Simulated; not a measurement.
# Br6Ir2, PBE: a self-consistent calculation at fixed positions

Program: an electronic-structure code (development build), plane waves with its own PAW datasets. The cell is strained, with displaced atoms. It was generated, and needn't be a real material.

## Input

Lengths are in Å, energies in eV and positions fractional. Keys for the starting density, mixing and convergence are left out.

```yaml
crystal:
  lattice:
    - [6.299981, 0.125438, 0.053498]
    - [3.040681, -5.583742, -0.089844]
    - [1.981688, -0.087065, -5.929107]
  atoms:
    - { symbol: Br, position: [0.396383, 0.648841, 0.227183] }
    - { symbol: Br, position: [0.892848, 0.671881, 0.803427] }
    - { symbol: Br, position: [0.539323, 0.365919, 0.762231] }
    - { symbol: Br, position: [0.098656, 0.302997, 0.192133] }
    - { symbol: Ir, position: [0.139632, 0.593296, 0.044037] }
    - { symbol: Ir, position: [0.857939, 0.331652, 0.976134] }
    - { symbol: Br, position: [0.258553, 0.983512, 0.702758] }
    - { symbol: Br, position: [0.782432, 0.032598, 0.168711] }
kpoints:
  mp_grid: { grid: [4, 3, 3], shift: [0.0, 0.5, 0.0] }
magnetization:
  spin_polarized: false
scf:
  occupations: { method: cold, width: 0.0398 }
  lower_state_search: "off"
hamiltonian:
  pseudopotentials: { kind: paw }
  xc: pbe
basis:
  ecutwfc: 420
```

## Result

- Free energy: -40566.2787 eV per cell, -5070.7848 eV per atom (its zero depends on the PAW datasets)
- Energy extrapolated to zero smearing: -40566.2789 eV per cell
- Valence electrons: 76
- k-points at the start of the run: 19
- Spin: not polarised

Electrons near each atom are the smooth valence density's integral over a sphere (radii in Å: Br 1.40, Ir 1.40). The spheres may overlap, only waves up to 11 Å⁻¹ are summed, and the values aren't ionic charges.

| Atom | Electrons |
|---|---|
| Br 1 | 6.10 |
| Br 2 | 6.43 |
| Br 3 | 6.09 |
| Br 4 | 7.10 |
| Ir 5 | 16.53 |
| Ir 6 | 16.30 |
| Br 7 | 5.96 |
| Br 8 | 6.36 |

Long-wave Fourier components of the smooth valence density, as the integral over the cell of the density times exp(-iG·r), in electrons:

| h k l | d, Å | Re | Im |
|---|---|---|---|
| 0 0 1 | 5.942 | 34.5 | -1.11 |
| 0 1 0 | 5.639 | -19.3 | -5.16 |
| 1 0 0 | 5.402 | 17.7 | -1.70 |
| 1 1 0 | 5.181 | 6.28 | 0.99 |
| 1 0 1 | 4.642 | 13.6 | 0.67 |
| 1 1 1 | 4.617 | 7.98 | 2.21 |
| 0 1 1 | 4.178 | -15.6 | -3.17 |
| 0 1 -1 | 4.008 | -18.4 | -6.01 |
| 1 0 -1 | 3.563 | 20.0 | 5.52 |
| 1 1 -1 | 3.445 | -2.62 | 3.68 |
| 1 -1 0 | 3.259 | -18.5 | 5.17 |
| 1 2 0 | 3.114 | -14.7 | -8.53 |
| 2 1 1 | 3.085 | 18.1 | 3.28 |
| 1 -1 1 | 3.032 | -2.01 | 8.87 |

This state isn't known to be the ground state.
